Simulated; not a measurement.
# Zr2, a composed functional: a self-consistent calculation at fixed positions

Program: an electronic-structure code (development build), plane waves with its own PAW datasets. The cell is a known structure type with other elements put in, at an estimated volume. It was generated, and needn't be a real material.

## Input

Lengths are in Å, energies in eV and positions fractional. Keys for the starting density, mixing and convergence are left out.

```yaml
crystal:
  lattice:
    - [1.738699, 3.011513, 0.0]
    - [-1.738699, 3.011513, 0.0]
    - [0.0, 0.0, 5.696641]
  atoms:
    - { symbol: Zr, position: [0.33333, 0.33334, 0.25] }
    - { symbol: Zr, position: [0.66666, 0.66667, 0.75] }
kpoints:
  mp_grid: { grid: [6, 6, 3], shift: [0.0, 0.0, 0.5] }
magnetization:
  spin_polarized: false
scf:
  occupations: { method: fermi_dirac }
  lower_state_search: "off"
hamiltonian:
  pseudopotentials: { kind: paw }
  xc: { exchange: { b88: 0.37, slater: 0.63 }, correlation: pbe }
basis:
  ecutwfc: 420
```

## Result

- Free energy: -8186.8415 eV per cell, -4093.4207 eV per atom (its zero depends on the PAW datasets)
- Energy extrapolated to zero smearing: -8186.7940 eV per cell
- Valence electrons: 24
- k-points at the start of the run: 14
- Spin: not polarised

Electrons near each atom are the smooth valence density's integral over a sphere (radii in Å: Zr 1.40). The spheres may overlap, only waves up to 11 Å⁻¹ are summed, and the values aren't ionic charges.

| Atom | Electrons |
|---|---|
| Zr 1 | 9.75 |
| Zr 2 | 9.75 |

Long-wave Fourier components of the smooth valence density, as its integral over the cell times exp(-iG·r), in electrons:

| h k l | d, Å | Re | Im |
|---|---|---|---|
| 0 1 0 | 3.011 | -5.86 | 0.00 |
| 1 0 0 | 3.011 | -5.86 | 0.00 |
| 1 1 0 | 3.011 | -5.86 | 0.00 |
| 0 0 2 | 2.848 | -10.9 | 0.00 |
| 0 1 1 | 2.662 | -8.60 | 0.00 |
| 0 1 -1 | 2.662 | 8.60 | 0.00 |
| 1 0 1 | 2.662 | -8.60 | 0.00 |
| 1 0 -1 | 2.662 | 8.60 | 0.00 |
| 1 1 1 | 2.662 | 8.60 | 0.00 |
| 1 1 -1 | 2.662 | -8.60 | 0.00 |
| 0 1 2 | 2.069 | 3.50 | 0.00 |
| 0 1 -2 | 2.069 | 3.50 | 0.00 |
| 1 0 2 | 2.069 | 3.50 | 0.00 |
| 1 0 -2 | 2.069 | 3.50 | 0.00 |

This state isn't known to be the ground state.
